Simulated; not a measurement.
# Sr2F2Hg2S4, a composed functional: a self-consistent calculation at fixed positions

Program: an electronic-structure code (development build), plane waves with its own PAW datasets. The cell is a known structure type with other elements put in, at an estimated volume. It was generated, and needn't be a real material.

## Input

Lengths are in Å, energies in eV and positions fractional. Keys for the starting density, mixing and convergence are left out.

```yaml
crystal:
  lattice:
    - [3.995652, 0.0, 0.0]
    - [0.0, 3.995652, 0.0]
    - [0.0, 0.0, 13.531734]
  atoms:
    - { symbol: Sr, position: [0.25, 0.25, 0.1025] }
    - { symbol: Sr, position: [0.75, 0.75, 0.8975] }
    - { symbol: F, position: [0.75, 0.25, 0.0] }
    - { symbol: F, position: [0.25, 0.75, 0.0] }
    - { symbol: Hg, position: [0.25, 0.25, 0.6286] }
    - { symbol: Hg, position: [0.75, 0.75, 0.3714] }
    - { symbol: S, position: [0.25, 0.25, 0.379] }
    - { symbol: S, position: [0.75, 0.75, 0.621] }
    - { symbol: S, position: [0.25, 0.25, 0.811] }
    - { symbol: S, position: [0.75, 0.75, 0.189] }
kpoints:
  mp_grid: { grid: [3, 3, 1], shift: [0, 0, 0] }
magnetization:
  spin_polarized: false
scf:
  occupations: { method: fermi_dirac, width: 0.024 }
hamiltonian:
  pseudopotentials: { kind: paw }
  xc: { preset: r2scan0, exx: 0.173 }
basis:
  ecutwfc: 500
```

## Result

The hybrid ran on the mesh above. Its free energy and density were then corrected to a 5×5×2 mesh, by adding the change that an r2SCAN run showed between the two meshes.

- Free energy: -40012.1428 eV per cell, -4001.2143 eV per atom (its zero depends on the PAW datasets)
- Valence electrons: 98
- k-points at the start of the run: 3
- Spin: not polarised

Electrons near each atom are the smooth valence density's integral over a sphere (radii in Å: Sr 1.40, F 0.96, Hg 1.40, S 1.32). The spheres may overlap, only waves up to 11 Å⁻¹ are summed, and the values aren't ionic charges.

| Atom | Electrons |
|---|---|
| Sr 1 | 8.07 |
| Sr 2 | 8.07 |
| F 3 | 6.79 |
| F 4 | 6.79 |
| Hg 5 | 18.42 |
| Hg 6 | 18.42 |
| S 7 | 5.05 |
| S 8 | 5.05 |
| S 9 | 5.28 |
| S 10 | 5.28 |

Long-wave Fourier components of the smooth valence density, as its integral over the cell times exp(-iG·r), in electrons:

| h k l | d, Å | Re | Im |
|---|---|---|---|
| 0 0 1 | 13.532 | -1.82 | 0.00 |
| 0 0 2 | 6.766 | 9.43 | 0.00 |
| 0 0 3 | 4.511 | 29.5 | 0.00 |
| 0 1 1 | 3.832 | 16.0 | 0.00 |
| 0 1 -1 | 3.832 | -16.0 | 0.00 |
| 1 0 1 | 3.832 | 16.0 | 0.00 |
| 1 0 -1 | 3.832 | -16.0 | 0.00 |
| 0 1 2 | 3.441 | -27.0 | 0.00 |
| 0 1 -2 | 3.441 | 27.0 | 0.00 |
| 1 0 2 | 3.441 | -27.0 | 0.00 |
| 1 0 -2 | 3.441 | 27.0 | 0.00 |
| 0 0 4 | 3.383 | -30.1 | 0.00 |
| 0 1 3 | 2.991 | 1.58 | 0.00 |
| 0 1 -3 | 2.991 | -1.58 | 0.00 |

This state isn't known to be the ground state.
